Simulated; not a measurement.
# Fe2Si4Er4, PBE: a self-consistent calculation at fixed positions

Program: an electronic-structure code (development build), plane waves with its own PAW datasets. The cell is strained, with displaced atoms. It was generated, and needn't be a real material.

## Input

Lengths are in Å, energies in eV and positions fractional. Keys for the starting density, mixing and convergence are left out.

```yaml
crystal:
  lattice:
    - [-0.023533, 4.033414, 0.014053]
    - [5.075554, -2.046415, 0.012552]
    - [-0.512976, 1.989867, -8.576437]
  atoms:
    - { symbol: Fe, position: [0.278827, 0.926519, 0.375379] }
    - { symbol: Fe, position: [0.725156, 0.077996, 0.63504] }
    - { symbol: Si, position: [0.361234, 0.275286, 0.556916] }
    - { symbol: Si, position: [0.639804, 0.733224, 0.437774] }
    - { symbol: Si, position: [0.492665, 0.866061, 0.875186] }
    - { symbol: Si, position: [0.506121, 0.132964, 0.117855] }
    - { symbol: Er, position: [0.989975, 0.669098, 0.667442] }
    - { symbol: Er, position: [0.000682, 0.326185, 0.331473] }
    - { symbol: Er, position: [0.202625, 0.281511, 0.889074] }
    - { symbol: Er, position: [0.816574, 0.726926, 0.102317] }
kpoints:
  mp_grid: { grid: [5, 4, 2], shift: [0.5, 0.5, 0.0] }
magnetization:
  spin_polarized: false
scf:
  occupations: { method: fermi_dirac }
  lower_state_search: "off"
hamiltonian:
  pseudopotentials: { kind: paw }
  xc: pbe
basis:
  ecutwfc: 420
```

## Result

- Free energy: -59853.9701 eV per cell, -5985.3970 eV per atom (its zero depends on the PAW datasets)
- Energy extrapolated to zero smearing: -59852.8750 eV per cell
- Valence electrons: 136
- k-points at the start of the run: 20
- Spin: not polarised

Electrons near each atom are the smooth valence density's integral over a sphere (radii in Å: Fe 1.40, Si 1.40, Er 1.40). The spheres may overlap, only waves up to 11 Å⁻¹ are summed, and the values aren't ionic charges.

| Atom | Electrons |
|---|---|
| Fe 1 | 16.07 |
| Fe 2 | 16.04 |
| Si 3 | 3.78 |
| Si 4 | 3.76 |
| Si 5 | 3.62 |
| Si 6 | 3.56 |
| Er 7 | 20.21 |
| Er 8 | 20.20 |
| Er 9 | 20.12 |
| Er 10 | 20.12 |

Long-wave Fourier components of the smooth valence density, as its integral over the cell times exp(-iG·r), in electrons:

| h k l | d, Å | Re | Im |
|---|---|---|---|
| 0 0 1 | 8.581 | -10.4 | 1.50 |
| 0 1 0 | 5.054 | 4.11 | -0.42 |
| 0 1 -1 | 4.478 | -13.0 | 1.32 |
| 0 0 2 | 4.291 | -8.28 | 0.55 |
| 0 1 1 | 4.241 | -7.26 | -0.02 |
| 1 -1 1 | 3.687 | 34.6 | 0.47 |
| 1 0 0 | 3.668 | 34.1 | 0.31 |
| 1 -1 0 | 3.662 | -1.14 | -1.13 |
| 1 0 1 | 3.623 | -3.80 | -0.80 |
| 0 1 -2 | 3.376 | -33.1 | 2.69 |
| 0 1 2 | 3.175 | 41.8 | 2.28 |
| 1 0 -1 | 3.168 | -4.57 | 0.86 |
| 1 -1 2 | 3.167 | -6.70 | -1.87 |
| 1 -1 -1 | 3.119 | 33.7 | -1.19 |

This state isn't known to be the ground state.
